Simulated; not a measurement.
# Zn2Sc2, a composed functional: a self-consistent calculation at fixed positions

Program: an electronic-structure code (development build), plane waves with its own PAW datasets. The cell is strained, with displaced atoms. It was generated, and needn't be a real material.

## Input

Lengths are in Å, energies in eV and positions fractional. Keys for the starting density, mixing and convergence are left out.

```yaml
crystal:
  lattice:
    - [3.387026, 0.085509, -3.427566]
    - [0.053163, 3.344314, -0.032346]
    - [3.386877, 0.020817, 3.427417]
  atoms:
    - { symbol: Zn, position: [0.994535, 0.511954, 0.511483] }
    - { symbol: Zn, position: [0.498731, 0.51801, 0.004336] }
    - { symbol: Sc, position: [0.991964, 0.003355, 0.015687] }
    - { symbol: Sc, position: [0.48161, 0.999525, 0.494745] }
kpoints:
  mp_grid: { grid: [4, 5, 4], shift: [0.0, 0.0, 0.0] }
magnetization:
  spin_polarized: false
scf:
  occupations: { method: tetrahedron }
  lower_state_search: "off"
hamiltonian:
  pseudopotentials: { kind: paw }
  xc:
    exchange: { pbe: { weight: 1.0, kappa: 1.275, mu: 0.2006 } }
    correlation: pbe
basis:
  ecutwfc: 420
```

## Result

- Free energy: -10896.3550 eV per cell, -2724.0888 eV per atom (its zero depends on the PAW datasets)
- Valence electrons: 46
- k-points at the start of the run: 42
- Spin: not polarised

Electrons near each atom are the smooth valence density's integral over a sphere (radii in Å: Zn 1.40, Sc 1.40). The spheres may overlap, only waves up to 11 Å⁻¹ are summed, and the values aren't ionic charges.

| Atom | Electrons |
|---|---|
| Zn 1 | 11.30 |
| Zn 2 | 11.30 |
| Sc 3 | 9.41 |
| Sc 4 | 9.42 |

Long-wave Fourier components of the smooth valence density, as its integral over the cell times exp(-iG·r), in electrons:

| h k l | d, Å | Re | Im |
|---|---|---|---|
| 0 0 1 | 4.818 | -0.01 | -0.67 |
| 1 0 0 | 4.816 | 0.04 | -0.28 |
| 1 0 -1 | 3.427 | -4.22 | 0.34 |
| 1 0 1 | 3.386 | -4.28 | 1.22 |
| 0 1 0 | 3.343 | -4.16 | 1.57 |
| 1 1 0 | 2.793 | 0.00 | -1.04 |
| 0 1 1 | 2.758 | -0.04 | -0.95 |
| 0 1 -1 | 2.735 | 0.01 | 1.28 |
| 1 -1 0 | 2.701 | 0.01 | -0.14 |
| 1 1 1 | 2.417 | 24.7 | -1.38 |
| 1 1 -1 | 2.416 | 24.7 | 0.74 |
| 0 0 2 | 2.409 | 24.6 | -2.11 |
| 2 0 0 | 2.408 | 24.6 | 2.29 |
| 1 -1 -1 | 2.370 | 24.1 | 3.61 |

This state isn't known to be the ground state.
